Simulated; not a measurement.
# EuOs, PBE: a self-consistent calculation at fixed positions

Program: an electronic-structure code (development build), plane waves with its own PAW datasets. The cell is a known structure type with other elements put in, at an estimated volume. It was generated, and needn't be a real material.

## Input

Lengths are in Å, energies in eV and positions fractional. Keys for the starting density, mixing and convergence are left out.

```yaml
crystal:
  lattice:
    - [0.0, 2.83267247, 2.83267247]
    - [2.83267247, 0.0, 2.83267247]
    - [2.83267247, 2.83267247, 0.0]
  atoms:
    - { symbol: Eu, position: [0.0, 0.0, 0.0] }
    - { symbol: Os, position: [0.5, 0.5, 0.5] }
kpoints:
  mp_grid: { grid: [6, 6, 6], shift: [0.0, 0.0, 0.0] }
magnetization:
  spin_polarized: true
scf:
  occupations: { method: fermi_dirac, width: 0.1329 }
hamiltonian:
  pseudopotentials: { kind: paw }
  xc: pbe
basis:
  ecutwfc: 420
```

## Result

- Free energy: -20148.8978 eV per cell, -10074.4489 eV per atom (its zero depends on the PAW datasets)
- Energy extrapolated to zero smearing: -20148.8047 eV per cell
- Valence electrons: 33
- k-points at the start of the run: 16
- Spin: collinear
- Total spin moment of the cell: about 5.0 μB

Electrons near each atom are the smooth valence density's integral over a sphere (radii in Å: Eu 1.40, Os 1.40). The spheres may overlap, only waves up to 11 Å⁻¹ are summed, and the values aren't ionic charges. The spin moments are the program's own, from other spheres that don't overlap.

| Atom | Electrons | Spin moment, μB |
|---|---|---|
| Eu 1 | 15.05 | 6.29 |
| Os 2 | 14.81 | -1.32 |

Long-wave Fourier components of the smooth valence density, as its integral over the cell times exp(-iG·r), in electrons:

| h k l | d, Å | Re | Im |
|---|---|---|---|
| 0 0 1 | 3.271 | 0.48 | 0.00 |
| 0 1 0 | 3.271 | 0.48 | 0.00 |
| 1 0 0 | 3.271 | 0.48 | 0.00 |
| 1 1 1 | 3.271 | 0.48 | 0.00 |
| 0 1 1 | 2.833 | 17.7 | 0.00 |
| 1 0 1 | 2.833 | 17.7 | 0.00 |
| 1 1 0 | 2.833 | 17.7 | 0.00 |
| 0 1 -1 | 2.003 | 11.0 | 0.00 |
| 1 0 -1 | 2.003 | 11.0 | 0.00 |
| 1 1 2 | 2.003 | 11.0 | 0.00 |
| 1 -1 0 | 2.003 | 11.0 | 0.00 |
| 1 2 1 | 2.003 | 11.0 | 0.00 |
| 2 1 1 | 2.003 | 11.0 | 0.00 |
| 0 1 2 | 1.708 | 0.69 | 0.00 |

This state isn't known to be the ground state.
